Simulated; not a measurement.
# S4As4Rh4, a composed functional: a self-consistent calculation at fixed positions

Program: an electronic-structure code (development build), plane waves with its own PAW datasets. The cell is a known structure type with other elements put in, then strained and with its atoms displaced. It was generated, and needn't be a real material.

## Input

Lengths are in Å, energies in eV and positions fractional. Keys for the starting density, mixing and convergence are left out.

```yaml
crystal:
  lattice:
    - [5.524256, -0.150985, 0.120683]
    - [-0.150985, 5.471406, -0.24387]
    - [0.120683, -0.24387, 5.764345]
  atoms:
    - { symbol: S, position: [0.650701, 0.639572, 0.657997] }
    - { symbol: S, position: [0.874278, 0.349859, 0.14843] }
    - { symbol: S, position: [0.158268, 0.853552, 0.357047] }
    - { symbol: S, position: [0.342051, 0.133574, 0.862884] }
    - { symbol: As, position: [0.412656, 0.409828, 0.412799] }
    - { symbol: As, position: [0.095792, 0.586762, 0.916148] }
    - { symbol: As, position: [0.90924, 0.072929, 0.59032] }
    - { symbol: As, position: [0.583953, 0.911542, 0.087663] }
    - { symbol: Rh, position: [0.993278, 0.998174, 0.988927] }
    - { symbol: Rh, position: [0.501031, 0.992741, 0.487168] }
    - { symbol: Rh, position: [0.494346, 0.50222, 0.997859] }
    - { symbol: Rh, position: [0.00309, 0.494717, 0.486999] }
kpoints:
  mp_grid: { grid: [3, 4, 3], shift: [0.0, 0.0, 0.0] }
magnetization:
  spin_polarized: false
scf:
  occupations: { method: fermi_dirac }
  lower_state_search: "off"
hamiltonian:
  pseudopotentials: { kind: paw }
  xc: { exchange: { rpw86: 0.84, b88: 0.16 }, correlation: pbe }
basis:
  ecutwfc: 420
```

## Result

- Free energy: -48967.7896 eV per cell, -4080.6491 eV per atom (its zero depends on the PAW datasets)
- Energy extrapolated to zero smearing: -48967.7796 eV per cell
- Valence electrons: 152
- k-points at the start of the run: 19
- Spin: not polarised

Electrons near each atom are the smooth valence density's integral over a sphere (radii in Å: S 1.32, As 1.40, Rh 1.40). The spheres may overlap, only waves up to 11 Å⁻¹ are summed, and the values aren't ionic charges.

| Atom | Electrons |
|---|---|
| S 1 | 5.78 |
| S 2 | 5.93 |
| S 3 | 5.91 |
| S 4 | 5.90 |
| As 5 | 14.46 |
| As 6 | 14.54 |
| As 7 | 14.51 |
| As 8 | 14.67 |
| Rh 9 | 17.06 |
| Rh 10 | 16.94 |
| Rh 11 | 16.90 |
| Rh 12 | 16.95 |

Long-wave Fourier components of the smooth valence density, as the integral over the cell of the density times exp(-iG·r), in electrons:

| h k l | d, Å | Re | Im |
|---|---|---|---|
| 0 0 1 | 5.744 | 0.70 | -1.18 |
| 1 0 0 | 5.515 | -0.15 | -1.39 |
| 0 1 0 | 5.451 | 0.82 | 1.46 |
| 0 1 -1 | 4.133 | 0.30 | 12.3 |
| 1 0 1 | 4.059 | -0.63 | 13.6 |
| 1 -1 0 | 3.982 | 0.32 | 16.5 |
| 1 0 -1 | 3.902 | 0.69 | -15.0 |
| 0 1 1 | 3.796 | -1.08 | 14.5 |
| 1 1 0 | 3.779 | -0.06 | 14.3 |
| 1 -1 1 | 3.421 | 17.4 | 5.04 |
| 1 1 -1 | 3.205 | 17.4 | -3.83 |
| 1 -1 -1 | 3.142 | 15.8 | -2.39 |
| 1 1 1 | 3.112 | 15.8 | 4.11 |
| 0 0 2 | 2.872 | 56.2 | 4.92 |

This state isn't known to be the ground state.
